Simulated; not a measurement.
# Cr4Zr2, a composed functional +U: a self-consistent calculation at fixed positions

Program: an electronic-structure code (development build), plane waves with its own PAW datasets. The cell is a crystal's, with a point defect. It was generated, and needn't be a real material.

## Input

Lengths are in Å, energies in eV and positions fractional. Keys for the starting density, mixing and convergence are left out.

```yaml
crystal:
  lattice:
    - [-0.020457, 3.641946, 3.638249]
    - [3.63976, -0.017773, 3.635565]
    - [3.626701, 3.626203, -0.004714]
  atoms:
    - { symbol: Cr, position: [0.001217, 0.042117, 0.969537] }
    - { symbol: Zr, position: [0.203295, 0.256831, 0.243278] }
    - { symbol: Zr, position: [0.650194, 0.589204, 0.620393] }
    - { symbol: Cr, position: [0.153986, 0.646911, 0.562674] }
    - { symbol: Cr, position: [0.657935, 0.602622, 0.108771] }
    - { symbol: Cr, position: [0.657813, 0.098833, 0.654823] }
kpoints:
  mp_grid: { grid: [4, 4, 4], shift: [0.5, 0.5, 0.0] }
magnetization:
  spin_polarized: false
scf:
  occupations: { method: fermi_dirac }
  lower_state_search: "off"
hamiltonian:
  pseudopotentials: { kind: paw }
  xc: { exchange: pbe, correlation: pbe }
  hubbard: { projectors: atomic, sites: [{ species: Cr, l: d, u_eff: 1.41 }] }
basis:
  ecutwfc: 420
```

## Result

- Free energy: -21868.8672 eV per cell, -3644.8112 eV per atom (its zero depends on the PAW datasets)
- Energy extrapolated to zero smearing: -21868.7525 eV per cell
- Valence electrons: 80
- k-points at the start of the run: 32
- Spin: not polarised

Electrons near each atom are the smooth valence density's integral over a sphere (radii in Å: Cr 1.40, Zr 1.40). The spheres may overlap, only waves up to 11 Å⁻¹ are summed, and the values aren't ionic charges.

| Atom | Electrons |
|---|---|
| Cr 1 | 13.14 |
| Zr 2 | 10.14 |
| Zr 3 | 10.63 |
| Cr 4 | 13.63 |
| Cr 5 | 13.69 |
| Cr 6 | 13.69 |

Eigenvalues of the Hubbard occupation matrices (for one spin):

- Cr 1 3d: 0.52 0.55 0.64 0.66 0.68
- Cr 4 3d: 0.56 0.60 0.62 0.66 0.73
- Cr 5 3d: 0.55 0.60 0.63 0.68 0.72
- Cr 6 3d: 0.56 0.61 0.62 0.69 0.70

Long-wave Fourier components of the smooth valence density, as the integral over the cell of the density times exp(-iG·r), in electrons:

| h k l | d, Å | Re | Im |
|---|---|---|---|
| 1 0 0 | 4.220 | 2.90 | 8.39 |
| 0 1 0 | 4.216 | -3.09 | 2.46 |
| 0 0 1 | 4.196 | -2.58 | 6.15 |
| 1 1 1 | 4.189 | -10.6 | -9.52 |
| 0 1 1 | 3.643 | 5.49 | 2.75 |
| 1 0 1 | 3.643 | -2.59 | 3.38 |
| 1 1 0 | 3.639 | 6.71 | -1.92 |
| 1 -1 0 | 2.588 | 8.92 | 2.47 |
| 1 0 -1 | 2.577 | 11.0 | 5.57 |
| 0 1 -1 | 2.575 | 8.10 | -10.6 |
| 2 1 1 | 2.574 | 15.0 | -1.82 |
| 1 2 1 | 2.572 | 16.2 | -1.72 |
| 1 1 2 | 2.564 | 14.8 | 1.11 |
| 1 -1 -1 | 2.203 | 22.1 | 11.6 |

This state isn't known to be the ground state. Spin polarisation was switched off, and a magnetic state may lie much lower.
